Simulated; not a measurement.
# Sn2Er2Pt4, PBE: a self-consistent calculation at fixed positions

Program: an electronic-structure code (development build), plane waves with its own PAW datasets. The cell matches entry 1524782 of the Crystallography Open Database, at 0.984 times its volume per atom.

## Input

Lengths are in Å, energies in eV and positions fractional. Keys for the starting density, mixing and convergence are left out.

```yaml
crystal:
  lattice:
    - [2.237165, 3.874882, 0.0]
    - [-2.237165, 3.874882, 0.0]
    - [0.0, 0.0, 8.891962]
  atoms:
    - { symbol: Sn, position: [0.0, 0.0, 0.0] }
    - { symbol: Sn, position: [0.0, 0.0, 0.5] }
    - { symbol: Er, position: [0.3333, 0.3334, 0.25] }
    - { symbol: Er, position: [0.6666, 0.6667, 0.75] }
    - { symbol: Pt, position: [0.3333, 0.3334, 0.59] }
    - { symbol: Pt, position: [0.6666, 0.6667, 0.09] }
    - { symbol: Pt, position: [0.3333, 0.3334, 0.91] }
    - { symbol: Pt, position: [0.6667, 0.6667, 0.41] }
kpoints:
  mp_grid: { grid: [5, 5, 2], shift: [0.0, 0.0, 0.5] }
magnetization:
  spin_polarized: false
scf:
  occupations: { method: fermi_dirac }
  lower_state_search: "off"
hamiltonian:
  pseudopotentials: { kind: paw }
  xc: pbe
basis:
  ecutwfc: 420
```

## Result

- Free energy: -86319.3178 eV per cell, -10789.9147 eV per atom (its zero depends on the PAW datasets)
- Energy extrapolated to zero smearing: -86318.6967 eV per cell
- Valence electrons: 144
- k-points at the start of the run: 25
- Spin: not polarised

Electrons near each atom are the smooth valence density's integral over a sphere (radii in Å: Sn 1.40, Er 1.40, Pt 1.40). The spheres may overlap, only waves up to 11 Å⁻¹ are summed, and the values aren't ionic charges.

| Atom | Electrons |
|---|---|
| Sn 1 | 12.48 |
| Sn 2 | 12.48 |
| Er 3 | 20.10 |
| Er 4 | 20.10 |
| Pt 5 | 17.13 |
| Pt 6 | 17.13 |
| Pt 7 | 17.13 |
| Pt 8 | 17.13 |

Long-wave Fourier components of the smooth valence density, as its integral over the cell times exp(-iG·r), in electrons:

| h k l | d, Å | Re | Im |
|---|---|---|---|
| 0 0 2 | 4.446 | 9.77 | 0.00 |
| 0 1 0 | 3.875 | -23.6 | 0.01 |
| 1 0 0 | 3.875 | -23.6 | -0.01 |
| 1 1 0 | 3.875 | -23.6 | 0.00 |
| 0 1 1 | 3.552 | -4.60 | 0.00 |
| 0 1 -1 | 3.552 | 4.60 | 0.00 |
| 1 0 1 | 3.552 | -4.60 | -0.01 |
| 1 0 -1 | 3.552 | 4.59 | 0.00 |
| 1 1 1 | 3.552 | 4.61 | 0.00 |
| 1 1 -1 | 3.552 | -4.60 | -0.01 |
| 0 1 2 | 2.921 | 21.2 | 0.00 |
| 0 1 -2 | 2.921 | 21.2 | 0.00 |
| 1 0 2 | 2.921 | 21.2 | 0.01 |
| 1 0 -2 | 2.921 | 21.2 | 0.00 |

This state isn't known to be the ground state.
